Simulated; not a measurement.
# Zn8Ca4Sb8, r2SCAN: a self-consistent calculation at fixed positions

Program: an electronic-structure code (development build), plane waves with its own PAW datasets. The cell is a slab in vacuum. It was generated, and needn't be a real material.

## Input

Lengths are in Å, energies in eV and positions fractional. Keys for the starting density, mixing and convergence are left out.

```yaml
crystal:
  lattice:
    - [4.284327, 0.0, 0.0]
    - [2.18082, -8.37176, 0.0]
    - [0.0, 0.0, 25.784435]
  atoms:
    - { symbol: Zn, position: [0.257671, 0.495648, 0.089845] }
    - { symbol: Zn, position: [0.903886, 0.270231, 0.230911] }
    - { symbol: Zn, position: [0.567878, 0.089536, 0.36737] }
    - { symbol: Zn, position: [0.202122, 0.807949, 0.482546] }
    - { symbol: Zn, position: [0.042583, 0.170118, 0.096328] }
    - { symbol: Zn, position: [0.588288, 0.949507, 0.229583] }
    - { symbol: Zn, position: [0.269615, 0.762351, 0.358501] }
    - { symbol: Zn, position: [0.794655, 0.569374, 0.497189] }
    - { symbol: Ca, position: [0.678963, 0.850986, 0.10306] }
    - { symbol: Ca, position: [0.218281, 0.659927, 0.23579] }
    - { symbol: Ca, position: [0.888908, 0.415948, 0.368655] }
    - { symbol: Ca, position: [0.549608, 0.21571, 0.495247] }
    - { symbol: Sb, position: [0.451343, 0.198384, 0.030216] }
    - { symbol: Sb, position: [0.077874, 0.944467, 0.184322] }
    - { symbol: Sb, position: [0.730844, 0.761185, 0.310211] }
    - { symbol: Sb, position: [0.262462, 0.564516, 0.42696] }
    - { symbol: Sb, position: [0.288212, 0.692476, 0.022658] }
    - { symbol: Sb, position: [0.818644, 0.51114, 0.148495] }
    - { symbol: Sb, position: [0.4134, 0.317467, 0.28721] }
    - { symbol: Sb, position: [0.077255, 0.074241, 0.405292] }
kpoints:
  mp_grid: { grid: [4, 2, 1], shift: [0.0, 0.5, 0.0] }
magnetization:
  spin_polarized: false
scf:
  occupations: { method: cold, width: 0.0157 }
  lower_state_search: "off"
hamiltonian:
  pseudopotentials: { kind: paw }
  xc: r2scan
basis:
  ecutwfc: 500
```

## Result

- Free energy: -85885.3389 eV per cell, -4294.2669 eV per atom (its zero depends on the PAW datasets)
- Energy extrapolated to zero smearing: -85885.3383 eV per cell
- Valence electrons: 256
- k-points at the start of the run: 4
- Spin: not polarised

Electrons near each atom are the smooth valence density's integral over a sphere (radii in Å: Zn 1.40, Ca 1.40, Sb 1.40). The spheres may overlap, only waves up to 11 Å⁻¹ are summed, and the values aren't ionic charges.

| Atom | Electrons |
|---|---|
| Zn 1 | 11.42 |
| Zn 2 | 11.14 |
| Zn 3 | 11.50 |
| Zn 4 | 11.03 |
| Zn 5 | 11.09 |
| Zn 6 | 11.45 |
| Zn 7 | 11.57 |
| Zn 8 | 11.02 |
| Ca 9 | 8.43 |
| Ca 10 | 8.57 |
| Ca 11 | 8.57 |
| Ca 12 | 8.25 |
| Sb 13 | 12.99 |
| Sb 14 | 13.45 |
| Sb 15 | 13.46 |
| Sb 16 | 13.45 |
| Sb 17 | 13.02 |
| Sb 18 | 13.24 |
| Sb 19 | 13.28 |
| Sb 20 | 13.41 |

Long-wave Fourier components of the smooth valence density, as its integral over the cell times exp(-iG·r), in electrons:

| h k l | d, Å | Re | Im |
|---|---|---|---|
| 0 0 1 | 25.784 | -14.7 | -153 |
| 0 0 2 | 12.892 | 12.0 | 5.61 |
| 0 0 3 | 8.595 | -2.81 | -47.6 |
| 0 1 0 | 8.372 | -4.34 | 10.4 |
| 0 1 1 | 7.963 | 5.47 | -13.7 |
| 0 1 -1 | 7.963 | -2.97 | -4.42 |
| 0 1 2 | 7.021 | -19.3 | 7.48 |
| 0 1 -2 | 7.021 | -10.1 | -2.07 |
| 0 0 4 | 6.446 | 8.99 | -5.63 |
| 0 1 3 | 5.997 | 3.60 | 0.94 |
| 0 1 -3 | 5.997 | 6.57 | -13.7 |
| 0 0 5 | 5.157 | -3.12 | -21.8 |
| 0 1 4 | 5.107 | -11.2 | 13.7 |
| 0 1 -4 | 5.107 | 2.81 | -5.49 |

This state isn't known to be the ground state.
